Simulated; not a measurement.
# Sn7Pt2, PBE: a self-consistent calculation at fixed positions

Program: an electronic-structure code (development build), plane waves with its own PAW datasets. The cell is a crystal's, with a point defect. It was generated, and needn't be a real material.

## Input

Lengths are in Å, energies in eV and positions fractional. Keys for the starting density, mixing and convergence are left out.

```yaml
crystal:
  lattice:
    - [-6.40535, 0.076037, 0.086121]
    - [0.076382, -6.368403, -0.005422]
    - [-0.114801, 3.189003, 5.849076]
  atoms:
    - { symbol: Sn, position: [0.824057, 0.771929, 0.20193] }
    - { symbol: Sn, position: [0.139762, 0.448441, 0.28048] }
    - { symbol: Sn, position: [0.668092, 0.289705, 0.216141] }
    - { symbol: Sn, position: [0.332283, 0.953162, 0.221058] }
    - { symbol: Pt, position: [0.022005, 0.987662, 0.963483] }
    - { symbol: Pt, position: [0.467831, 0.479046, 0.999815] }
    - { symbol: Sn, position: [0.677062, 0.705373, 0.766448] }
    - { symbol: Sn, position: [0.293943, 0.042543, 0.769072] }
    - { symbol: Sn, position: [0.809225, 0.193103, 0.766732] }
kpoints:
  mp_grid: { grid: [3, 3, 3], shift: [0.5, 0.5, 0.5] }
magnetization:
  spin_polarized: false
scf:
  occupations: { method: fermi_dirac }
  lower_state_search: "off"
hamiltonian:
  pseudopotentials: { kind: paw }
  xc: pbe
basis:
  ecutwfc: 420
```

## Result

- Free energy: -67215.0734 eV per cell, -7468.3415 eV per atom (its zero depends on the PAW datasets)
- Energy extrapolated to zero smearing: -67214.9916 eV per cell
- Valence electrons: 134
- k-points at the start of the run: 14
- Spin: not polarised

Electrons near each atom are the smooth valence density's integral over a sphere (radii in Å: Sn 1.40, Pt 1.40). The spheres may overlap, only waves up to 11 Å⁻¹ are summed, and the values aren't ionic charges.

| Atom | Electrons |
|---|---|
| Sn 1 | 12.22 |
| Sn 2 | 12.17 |
| Sn 3 | 12.29 |
| Sn 4 | 12.21 |
| Pt 5 | 17.37 |
| Pt 6 | 17.07 |
| Sn 7 | 12.21 |
| Sn 8 | 12.53 |
| Sn 9 | 12.24 |

Long-wave Fourier components of the smooth valence density, as its integral over the cell times exp(-iG·r), in electrons:

| h k l | d, Å | Re | Im |
|---|---|---|---|
| 1 0 0 | 6.402 | -2.89 | 6.53 |
| 0 0 1 | 5.845 | 40.6 | -7.21 |
| 0 1 -1 | 5.594 | 2.95 | -15.4 |
| 0 1 0 | 5.589 | 10.9 | -3.67 |
| 1 0 1 | 4.375 | -10.1 | -0.77 |
| 1 -1 1 | 4.285 | 22.6 | 6.59 |
| 1 0 -1 | 4.261 | 4.97 | 2.01 |
| 1 -1 0 | 4.228 | 20.8 | -11.5 |
| 1 1 0 | 4.193 | 14.6 | -8.18 |
| 1 1 -1 | 4.144 | 7.37 | -8.28 |
| 0 1 -2 | 3.325 | -12.7 | 0.58 |
| 0 1 1 | 3.322 | 5.46 | 13.5 |
| 2 0 0 | 3.201 | -12.6 | 3.32 |
| 0 2 -1 | 3.183 | -12.3 | 6.73 |

This state isn't known to be the ground state.
